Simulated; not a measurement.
# F11Hf2VNa, PBE: a self-consistent calculation at fixed positions

Program: an electronic-structure code (development build), plane waves with its own PAW datasets. The cell is a slab in vacuum. It was generated, and needn't be a real material.

## Input

Lengths are in Å, energies in eV and positions fractional. Keys for the starting density, mixing and convergence are left out.

```yaml
crystal:
  lattice:
    - [7.661779, 0.0, 0.0]
    - [0.108597, 6.667833, 0.0]
    - [0.0, 0.0, 16.57264]
  atoms:
    - { symbol: F, position: [0.088681, 0.876554, 0.187939] }
    - { symbol: F, position: [0.295049, 0.386491, 0.171773] }
    - { symbol: Hf, position: [0.825331, 0.375644, 0.060012] }
    - { symbol: Hf, position: [0.294456, 0.387595, 0.055609] }
    - { symbol: V, position: [0.56012, 0.88551, 0.05752] }
    - { symbol: F, position: [0.558824, 0.376289, 0.058246] }
    - { symbol: F, position: [0.765717, 0.092312, 0.067191] }
    - { symbol: F, position: [0.368226, 0.088399, 0.054315] }
    - { symbol: F, position: [0.368653, 0.678861, 0.053744] }
    - { symbol: F, position: [0.771825, 0.667428, 0.062978] }
    - { symbol: F, position: [0.071809, 0.209378, 0.060575] }
    - { symbol: F, position: [0.054971, 0.547768, 0.060638] }
    - { symbol: Na, position: [0.067667, 0.870487, 0.062606] }
    - { symbol: F, position: [0.543888, 0.892794, 0.17837] }
    - { symbol: F, position: [0.835222, 0.386033, 0.181386] }
kpoints:
  mp_grid: { grid: [3, 3, 1], shift: [0.0, 0.0, 0.0] }
magnetization:
  spin_polarized: false
scf:
  occupations: { method: fermi_dirac }
  lower_state_search: "off"
hamiltonian:
  pseudopotentials: { kind: paw }
  xc: pbe
basis:
  ecutwfc: 420
```

## Result

- Free energy: -44742.7847 eV per cell, -2982.8523 eV per atom (its zero depends on the PAW datasets)
- Energy extrapolated to zero smearing: -44742.5025 eV per cell
- Valence electrons: 151
- k-points at the start of the run: 5
- Spin: not polarised

Electrons near each atom are the smooth valence density's integral over a sphere (radii in Å: F 0.96, Hf 1.40, V 1.40, Na 1.40). The spheres may overlap, only waves up to 11 Å⁻¹ are summed, and the values aren't ionic charges.

| Atom | Electrons |
|---|---|
| F 1 | 6.58 |
| F 2 | 6.66 |
| Hf 3 | 24.35 |
| Hf 4 | 24.36 |
| V 5 | 12.11 |
| F 6 | 6.80 |
| F 7 | 6.77 |
| F 8 | 6.75 |
| F 9 | 6.75 |
| F 10 | 6.75 |
| F 11 | 6.76 |
| F 12 | 6.78 |
| Na 13 | 8.46 |
| F 14 | 6.56 |
| F 15 | 6.63 |

Long-wave Fourier components of the smooth valence density, as its integral over the cell times exp(-iG·r), in electrons:

| h k l | d, Å | Re | Im |
|---|---|---|---|
| 0 0 1 | 16.573 | 124 | -69.5 |
| 0 0 2 | 8.286 | 67.6 | -99.5 |
| 1 0 0 | 7.661 | 0.53 | -2.61 |
| 1 0 1 | 6.954 | -1.85 | -3.60 |
| 1 0 -1 | 6.954 | 0.30 | 0.07 |
| 0 1 0 | 6.668 | -24.2 | -22.2 |
| 0 1 1 | 6.186 | -30.3 | -13.0 |
| 0 1 -1 | 6.186 | -15.4 | -28.9 |
| 1 0 2 | 5.625 | -3.22 | -1.76 |
| 1 0 -2 | 5.625 | -2.40 | 0.78 |
| 0 0 3 | 5.524 | 22.8 | -91.0 |
| 0 1 2 | 5.195 | -32.7 | -1.26 |
| 0 1 -2 | 5.195 | -3.82 | -32.0 |
| 1 1 0 | 5.071 | -8.71 | -4.06 |

This state isn't known to be the ground state.
